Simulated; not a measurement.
# Y6AlIrC6, PBEsol: a self-consistent calculation at fixed positions

Program: an electronic-structure code (development build), plane waves with its own PAW datasets. The cell is a crystal's, with a point defect. It was generated, and needn't be a real material.

## Input

Lengths are in Å, energies in eV and positions fractional. Keys for the starting density, mixing and convergence are left out.

```yaml
crystal:
  lattice:
    - [7.237068, -0.216728, -0.012072]
    - [-0.109965, 3.416574, -0.056586]
    - [-0.017112, -0.15808, 9.623539]
  atoms:
    - { symbol: "Y", position: [0.485382, 0.492348, 0.195175] }
    - { symbol: "Y", position: [0.00415, 0.509342, 0.199114] }
    - { symbol: "Y", position: [0.984258, 0.51256, 0.807476] }
    - { symbol: "Y", position: [0.499329, 0.496085, 0.804038] }
    - { symbol: "Y", position: [0.247535, 0.002014, 0.459931] }
    - { symbol: "Y", position: [0.740847, 0.00371, 0.541633] }
    - { symbol: Al, position: [0.251661, 0.001429, 0.005098] }
    - { symbol: Ir, position: [0.753556, 0.002095, 0.994079] }
    - { symbol: C, position: [0.486404, 0.505615, 0.564857] }
    - { symbol: C, position: [0.002715, 0.485664, 0.56661] }
    - { symbol: C, position: [0.996703, 0.49688, 0.43441] }
    - { symbol: C, position: [0.509412, 0.492771, 0.422868] }
    - { symbol: C, position: [0.251818, 0.995039, 0.208374] }
    - { symbol: C, position: [0.75157, 0.982586, 0.785781] }
kpoints:
  mp_grid: { grid: [3, 5, 2], shift: [0.0, 0.0, 0.0] }
magnetization:
  spin_polarized: false
scf:
  occupations: { method: fermi_dirac }
  lower_state_search: "off"
hamiltonian:
  pseudopotentials: { kind: paw }
  xc: pbesol
basis:
  ecutwfc: 420
```

## Result

- Free energy: -36578.6822 eV per cell, -2612.7630 eV per atom (its zero depends on the PAW datasets)
- Energy extrapolated to zero smearing: -36578.5688 eV per cell
- Valence electrons: 110
- k-points at the start of the run: 16
- Spin: not polarised

Electrons near each atom are the smooth valence density's integral over a sphere (radii in Å: Y 1.40, Al 1.40, Ir 1.40, C 1.06). The spheres may overlap, only waves up to 11 Å⁻¹ are summed, and the values aren't ionic charges.

| Atom | Electrons |
|---|---|
| Y 1 | 9.16 |
| Y 2 | 9.07 |
| Y 3 | 9.10 |
| Y 4 | 9.05 |
| Y 5 | 9.06 |
| Y 6 | 9.06 |
| Al 7 | 2.33 |
| Ir 8 | 15.95 |
| C 9 | 4.14 |
| C 10 | 4.33 |
| C 11 | 4.37 |
| C 12 | 4.16 |
| C 13 | 3.82 |
| C 14 | 3.84 |

Long-wave Fourier components of the smooth valence density, as its integral over the cell times exp(-iG·r), in electrons:

| h k l | d, Å | Re | Im |
|---|---|---|---|
| 0 0 1 | 9.620 | 0.71 | 0.24 |
| 1 0 0 | 7.226 | -0.10 | 12.8 |
| 1 0 -1 | 5.792 | 14.0 | 12.6 |
| 1 0 1 | 5.764 | -12.9 | 12.6 |
| 0 0 2 | 4.810 | 6.89 | 1.19 |
| 1 0 -2 | 4.013 | -1.34 | 10.7 |
| 1 0 2 | 3.995 | 1.96 | 11.6 |
| 2 0 0 | 3.613 | 5.44 | 2.07 |
| 0 1 0 | 3.410 | -5.40 | 0.08 |
| 2 0 -1 | 3.388 | -2.71 | 2.63 |
| 2 0 1 | 3.377 | -3.85 | 1.31 |
| 0 1 -1 | 3.248 | 3.56 | -0.08 |
| 0 0 3 | 3.207 | -21.9 | 1.57 |
| 0 1 1 | 3.181 | 2.64 | 1.16 |

This state isn't known to be the ground state.
